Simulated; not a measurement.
# Cs2Cu4Br6, PBE: a self-consistent calculation at fixed positions

Program: an electronic-structure code (development build), plane waves with its own PAW datasets. The cell is disordered. It was generated, and needn't be a real material.

## Input

Lengths are in Å, energies in eV and positions fractional. Keys for the starting density, mixing and convergence are left out.

```yaml
crystal:
  lattice:
    - [7.170141, -1.015628, -1.800812]
    - [-1.019889, 7.121687, 0.148946]
    - [-1.192359, 1.339971, 7.486103]
  atoms:
    - { symbol: Cs, position: [0.186282, 0.499054, 0.592001] }
    - { symbol: Cs, position: [0.811136, 0.746382, 0.734003] }
    - { symbol: Cu, position: [0.633543, 0.38027, 0.414456] }
    - { symbol: Cu, position: [0.991718, 0.053859, 0.381553] }
    - { symbol: Cu, position: [0.412522, 0.00568, 0.519857] }
    - { symbol: Cu, position: [0.340835, 0.948296, 0.869037] }
    - { symbol: Br, position: [0.14201, 0.923126, 0.16169] }
    - { symbol: Br, position: [0.077889, 0.286142, 0.0037] }
    - { symbol: Br, position: [0.394809, 0.592081, 0.094565] }
    - { symbol: Br, position: [0.67665, 0.235843, 0.801939] }
    - { symbol: Br, position: [0.800452, 0.709644, 0.215328] }
    - { symbol: Br, position: [0.831989, 0.368839, 0.146185] }
kpoints:
  mp_grid: { grid: [3, 3, 3], shift: [0.0, 0.5, 0.5] }
magnetization:
  spin_polarized: false
scf:
  occupations: { method: fermi_dirac }
  lower_state_search: "off"
hamiltonian:
  pseudopotentials: { kind: paw }
  xc: pbe
basis:
  ecutwfc: 420
```

## Result

- Free energy: -54538.0871 eV per cell, -4544.8406 eV per atom (its zero depends on the PAW datasets)
- Energy extrapolated to zero smearing: -54537.9916 eV per cell
- Valence electrons: 136
- k-points at the start of the run: 14
- Spin: not polarised

Electrons near each atom are the smooth valence density's integral over a sphere (radii in Å: Cs 1.40, Cu 1.40, Br 1.40). The spheres may overlap, only waves up to 11 Å⁻¹ are summed, and the values aren't ionic charges.

| Atom | Electrons |
|---|---|
| Cs 1 | 6.69 |
| Cs 2 | 6.68 |
| Cu 3 | 18.01 |
| Cu 4 | 18.05 |
| Cu 5 | 18.04 |
| Cu 6 | 17.99 |
| Br 7 | 6.07 |
| Br 8 | 6.12 |
| Br 9 | 6.00 |
| Br 10 | 6.01 |
| Br 11 | 6.08 |
| Br 12 | 6.12 |

Long-wave Fourier components of the smooth valence density, as its integral over the cell times exp(-iG·r), in electrons:

| h k l | d, Å | Re | Im |
|---|---|---|---|
| 0 0 1 | 6.983 | -19.9 | -8.56 |
| 0 1 0 | 6.870 | 25.6 | -10.5 |
| 1 0 0 | 6.662 | -7.24 | -5.27 |
| 1 0 -1 | 6.074 | -7.71 | 7.32 |
| 1 -1 -1 | 5.407 | -5.96 | 37.2 |
| 1 -1 0 | 5.385 | -10.6 | -29.0 |
| 0 1 1 | 5.209 | -16.2 | 23.0 |
| 0 1 -1 | 4.635 | 2.40 | 4.50 |
| 1 1 0 | 4.345 | 13.6 | -30.4 |
| 1 0 1 | 4.118 | 21.7 | -26.5 |
| 1 1 -1 | 4.004 | -6.67 | 20.3 |
| 1 0 -2 | 3.709 | -10.9 | -11.8 |
| 1 -1 -2 | 3.653 | -30.7 | -5.83 |
| 1 -1 1 | 3.633 | -3.65 | -10.8 |

This state isn't known to be the ground state.
